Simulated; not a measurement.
# Mn2Ir2, r2SCAN: a self-consistent calculation at fixed positions

Program: an electronic-structure code (development build), plane waves with its own PAW datasets. The cell matches entry 1537920 of the Crystallography Open Database, at 0.994 times its volume per atom.

## Input

Lengths are in Å, energies in eV and positions fractional. Keys for the starting density, mixing and convergence are left out.

```yaml
crystal:
  lattice:
    - [3.847461, 0.0, 0.0]
    - [0.0, 3.847461, 0.0]
    - [0.0, 0.0, 3.635875]
  atoms:
    - { symbol: Mn, position: [0.0, 0.5, 0.5] }
    - { symbol: Mn, position: [0.5, 0.0, 0.5] }
    - { symbol: Ir, position: [0.0, 0.0, 0.0] }
    - { symbol: Ir, position: [0.5, 0.5, 0.0] }
kpoints:
  mp_grid: { grid: [5, 5, 5], shift: [0.0, 0.0, 0.5] }
magnetization:
  spin_polarized: false
scf:
  occupations: { method: fermi_dirac }
  lower_state_search: "off"
hamiltonian:
  pseudopotentials: { kind: paw }
  xc: r2scan
basis:
  ecutwfc: 500
```

## Result

- Free energy: -31704.6669 eV per cell, -7926.1667 eV per atom (its zero depends on the PAW datasets)
- Energy extrapolated to zero smearing: -31704.5733 eV per cell
- Valence electrons: 64
- k-points at the start of the run: 18
- Spin: not polarised

Electrons near each atom are the smooth valence density's integral over a sphere (radii in Å: Mn 1.40, Ir 1.40). The spheres may overlap, only waves up to 11 Å⁻¹ are summed, and the values aren't ionic charges.

| Atom | Electrons |
|---|---|
| Mn 1 | 14.82 |
| Mn 2 | 14.82 |
| Ir 3 | 16.15 |
| Ir 4 | 16.15 |

Long-wave Fourier components of the smooth valence density, as its integral over the cell times exp(-iG·r), in electrons:

| h k l | d, Å | Re | Im |
|---|---|---|---|
| 0 0 1 | 3.636 | 0.22 | 0.00 |
| 1 1 0 | 2.721 | -1.56 | 0.00 |
| 1 -1 0 | 2.721 | -1.56 | 0.00 |
| 1 1 1 | 2.178 | 29.2 | 0.00 |
| 1 1 -1 | 2.178 | 29.2 | 0.00 |
| 1 -1 1 | 2.178 | 29.2 | 0.00 |
| 1 -1 -1 | 2.178 | 29.2 | 0.00 |
| 0 2 0 | 1.924 | 24.7 | 0.00 |
| 2 0 0 | 1.924 | 24.7 | 0.00 |
| 0 0 2 | 1.818 | 22.7 | 0.00 |
| 0 2 1 | 1.700 | -4.26 | 0.00 |
| 0 2 -1 | 1.700 | -4.26 | 0.00 |
| 2 0 1 | 1.700 | -4.26 | 0.00 |
| 2 0 -1 | 1.700 | -4.26 | 0.00 |

This state isn't known to be the ground state.
